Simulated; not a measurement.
# Be5AuNaSn2As2, r2SCAN: a self-consistent calculation at fixed positions

Program: an electronic-structure code (development build), plane waves with its own PAW datasets. The cell is a stack of two films. It was generated, and needn't be a real material.

## Input

Lengths are in Å, energies in eV and positions fractional. Keys for the starting density, mixing and convergence are left out.

```yaml
crystal:
  lattice:
    - [4.149156, 0.007246, 0.012174]
    - [-2.068303, 3.578706, 0.002156]
    - [0.037947, 0.029668, 12.949673]
  atoms:
    - { symbol: Be, position: [0.850444, 0.993841, 0.059962] }
    - { symbol: Be, position: [0.401255, 0.489818, 0.054601] }
    - { symbol: Be, position: [0.040636, 0.328214, 0.194837] }
    - { symbol: Be, position: [0.873811, 0.482583, 0.065813] }
    - { symbol: Au, position: [0.35005, 0.016632, 0.156319] }
    - { symbol: Be, position: [0.731816, 0.669789, 0.240116] }
    - { symbol: Na, position: [0.3338, 0.710754, 0.618022] }
    - { symbol: Sn, position: [0.646534, 0.350391, 0.375949] }
    - { symbol: Sn, position: [0.999076, 0.03789, 0.861307] }
    - { symbol: As, position: [0.660699, 0.432923, 0.781916] }
    - { symbol: As, position: [0.997225, 0.051777, 0.485499] }
kpoints:
  mp_grid: { grid: [5, 5, 2], shift: [0.5, 0.5, 0.0] }
magnetization:
  spin_polarized: false
scf:
  occupations: { method: gaussian, width: 0.1794 }
  lower_state_search: "off"
hamiltonian:
  pseudopotentials: { kind: paw }
  xc: r2scan
basis:
  ecutwfc: 500
```

## Result

- Free energy: -36923.5027 eV per cell, -3356.6821 eV per atom (its zero depends on the PAW datasets)
- Energy extrapolated to zero smearing: -36923.4834 eV per cell
- Valence electrons: 96
- k-points at the start of the run: 26
- Spin: not polarised

Electrons near each atom are the smooth valence density's integral over a sphere (radii in Å: Be 1.31, Au 1.40, Na 1.40, Sn 1.40, As 1.40). The spheres may overlap, only waves up to 11 Å⁻¹ are summed, and the values aren't ionic charges.

| Atom | Electrons |
|---|---|
| Be 1 | 2.47 |
| Be 2 | 2.33 |
| Be 3 | 2.25 |
| Be 4 | 2.45 |
| Au 5 | 18.24 |
| Be 6 | 2.09 |
| Na 7 | 8.25 |
| Sn 8 | 12.32 |
| Sn 9 | 12.30 |
| As 10 | 14.22 |
| As 11 | 14.03 |

Long-wave Fourier components of the smooth valence density, as its integral over the cell times exp(-iG·r), in electrons:

| h k l | d, Å | Re | Im |
|---|---|---|---|
| 0 0 1 | 12.949 | -2.78 | -1.33 |
| 0 0 2 | 6.475 | -6.09 | 3.56 |
| 0 0 3 | 4.316 | -30.0 | -14.0 |
| 1 0 0 | 3.596 | -1.30 | 1.82 |
| 1 -1 0 | 3.585 | 8.06 | -19.6 |
| 0 1 0 | 3.582 | 13.7 | -12.6 |
| 1 0 1 | 3.471 | -11.3 | 3.15 |
| 1 0 -1 | 3.458 | 4.50 | -11.3 |
| 1 -1 1 | 3.458 | -10.8 | 3.13 |
| 0 1 1 | 3.457 | -0.36 | -10.8 |
| 1 -1 -1 | 3.453 | 7.02 | -17.8 |
| 0 1 -1 | 3.449 | 9.78 | 11.5 |
| 0 0 4 | 3.237 | -14.2 | -0.33 |
| 1 0 2 | 3.154 | -8.59 | 7.57 |

This state isn't known to be the ground state.
